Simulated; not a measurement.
# Mo2Br6, r2SCAN with spin-orbit coupling: a self-consistent calculation at fixed positions

Program: an electronic-structure code (development build), plane waves with its own PAW datasets. The cell is a known structure type with other elements put in, at an estimated volume. It was generated, and needn't be a real material.

## Input

Lengths are in Å, energies in eV and positions fractional. Keys for the starting density, mixing and convergence are left out.

```yaml
crystal:
  lattice:
    - [3.234171, 5.173506, 0.0]
    - [3.234171, -5.173506, 0.0]
    - [4.386262, 0.0, -6.358257]
  atoms:
    - { symbol: Mo, position: [0.1417, 0.8583, 0.0] }
    - { symbol: Mo, position: [0.8583, 0.1417, 0.0] }
    - { symbol: Br, position: [0.672, 0.332, 0.777] }
    - { symbol: Br, position: [0.668, 0.328, 0.223] }
    - { symbol: Br, position: [0.328, 0.668, 0.223] }
    - { symbol: Br, position: [0.332, 0.672, 0.777] }
    - { symbol: Br, position: [0.008, 0.008, 0.726] }
    - { symbol: Br, position: [0.992, 0.992, 0.274] }
kpoints:
  mp_grid: { grid: [4, 4, 3], shift: [0.5, 0.5, 0.0] }
magnetization:
  noncollinear: true
  spin_orbit: true
scf:
  occupations: { method: fermi_dirac }
hamiltonian:
  pseudopotentials: { kind: paw_fr }
  xc: r2scan
basis:
  ecutwfc: 500
```

## Result

- Free energy: -26664.7418 eV per cell, -3333.0927 eV per atom (its zero depends on the PAW datasets)
- Energy extrapolated to zero smearing: -26664.6560 eV per cell
- Valence electrons: 70
- k-points at the start of the run: 16
- Spin: spinor wavefunctions, with every site's spin moment under 0.01 μB

Electrons near each atom are the smooth valence density's integral over a sphere (radii in Å: Mo 1.40, Br 1.40). The spheres may overlap, only waves up to 11 Å⁻¹ are summed, and the values aren't ionic charges.

| Atom | Electrons |
|---|---|
| Mo 1 | 12.42 |
| Mo 2 | 12.42 |
| Br 3 | 6.13 |
| Br 4 | 6.13 |
| Br 5 | 6.13 |
| Br 6 | 6.13 |
| Br 7 | 6.15 |
| Br 8 | 6.15 |

Long-wave Fourier components of the smooth valence density, as the integral over the cell of the density times exp(-iG·r), in electrons:

| h k l | d, Å | Re | Im |
|---|---|---|---|
| 0 0 1 | 6.358 | 26.0 | 0.00 |
| 0 1 1 | 5.285 | 11.2 | 0.00 |
| 1 0 1 | 5.285 | 11.2 | 0.00 |
| 1 -1 0 | 5.173 | -5.33 | 0.00 |
| 0 1 0 | 4.734 | 13.6 | 0.00 |
| 1 0 0 | 4.734 | 13.6 | 0.00 |
| 1 -1 1 | 4.013 | -6.60 | 0.00 |
| 1 -1 -1 | 4.013 | -6.60 | 0.00 |
| 1 0 2 | 3.616 | 10.8 | 0.00 |
| 0 1 2 | 3.616 | 10.8 | 0.00 |
| 1 1 1 | 3.182 | 18.4 | 0.00 |
| 0 0 2 | 3.179 | -1.62 | 0.00 |
| 0 1 -1 | 3.117 | 7.88 | 0.00 |
| 1 0 -1 | 3.117 | 7.88 | 0.00 |

A later search on this cell and these settings reached a state 174 meV per atom lower, so the state above isn't the ground state.
